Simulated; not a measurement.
# Pt4Sn2Y4, PBE: a self-consistent calculation at fixed positions

Program: an electronic-structure code (development build), plane waves with its own PAW datasets. The cell is a known structure type with other elements put in, then strained and with its atoms displaced. It was generated, and needn't be a real material.

## Input

Lengths are in Å, energies in eV and positions fractional. Keys for the starting density, mixing and convergence are left out.

```yaml
crystal:
  lattice:
    - [4.77229, 2.839079, 0.002118]
    - [4.787551, -2.86513, -0.004235]
    - [1.652383, -0.01321, -7.762157]
  atoms:
    - { symbol: Pt, position: [0.272197, 0.982331, 0.00613] }
    - { symbol: Pt, position: [0.008186, 0.725166, 0.511642] }
    - { symbol: Pt, position: [0.752995, 0.982144, 0.003849] }
    - { symbol: Pt, position: [0.985371, 0.248792, 0.503747] }
    - { symbol: Sn, position: [0.12694, 0.869581, 0.744001] }
    - { symbol: Sn, position: [0.871511, 0.127247, 0.233349] }
    - { symbol: "Y", position: [0.471507, 0.258061, 0.646834] }
    - { symbol: "Y", position: [0.770529, 0.526356, 0.840288] }
    - { symbol: "Y", position: [0.526206, 0.786788, 0.356759] }
    - { symbol: "Y", position: [0.20316, 0.466119, 0.186551] }
kpoints:
  mp_grid: { grid: [4, 4, 3], shift: [0.0, 0.0, 0.5] }
magnetization:
  spin_polarized: false
scf:
  occupations: { method: fermi_dirac }
  lower_state_search: "off"
hamiltonian:
  pseudopotentials: { kind: paw }
  xc: pbe
basis:
  ecutwfc: 420
```

## Result

- Free energy: -77543.9427 eV per cell, -7754.3943 eV per atom (its zero depends on the PAW datasets)
- Energy extrapolated to zero smearing: -77543.8291 eV per cell
- Valence electrons: 144
- k-points at the start of the run: 26
- Spin: not polarised

Electrons near each atom are the smooth valence density's integral over a sphere (radii in Å: Pt 1.40, Sn 1.40, Y 1.40). The spheres may overlap, only waves up to 11 Å⁻¹ are summed, and the values aren't ionic charges.

| Atom | Electrons |
|---|---|
| Pt 1 | 17.17 |
| Pt 2 | 17.25 |
| Pt 3 | 17.24 |
| Pt 4 | 17.26 |
| Sn 5 | 12.77 |
| Sn 6 | 12.73 |
| Y 7 | 8.93 |
| Y 8 | 8.89 |
| Y 9 | 8.92 |
| Y 10 | 8.91 |

Long-wave Fourier components of the smooth valence density, as its integral over the cell times exp(-iG·r), in electrons:

| h k l | d, Å | Re | Im |
|---|---|---|---|
| 0 0 1 | 7.762 | -1.99 | 0.00 |
| 0 1 0 | 4.880 | 28.3 | 2.71 |
| 1 0 0 | 4.859 | 30.7 | 0.97 |
| 1 1 0 | 4.675 | 9.91 | 0.14 |
| 1 1 1 | 4.434 | -1.47 | 1.52 |
| 0 1 1 | 4.354 | 16.3 | 0.04 |
| 1 0 1 | 4.331 | -14.7 | 2.16 |
| 0 1 -1 | 3.939 | 28.6 | 4.33 |
| 1 0 -1 | 3.935 | -22.4 | 1.48 |
| 0 0 2 | 3.881 | 22.2 | -5.67 |
| 1 1 -1 | 3.680 | -0.72 | -3.96 |
| 1 1 2 | 3.349 | 4.79 | -5.27 |
| 0 1 2 | 3.216 | 3.34 | 0.36 |
| 1 0 2 | 3.203 | 0.58 | -2.28 |

This state isn't known to be the ground state.
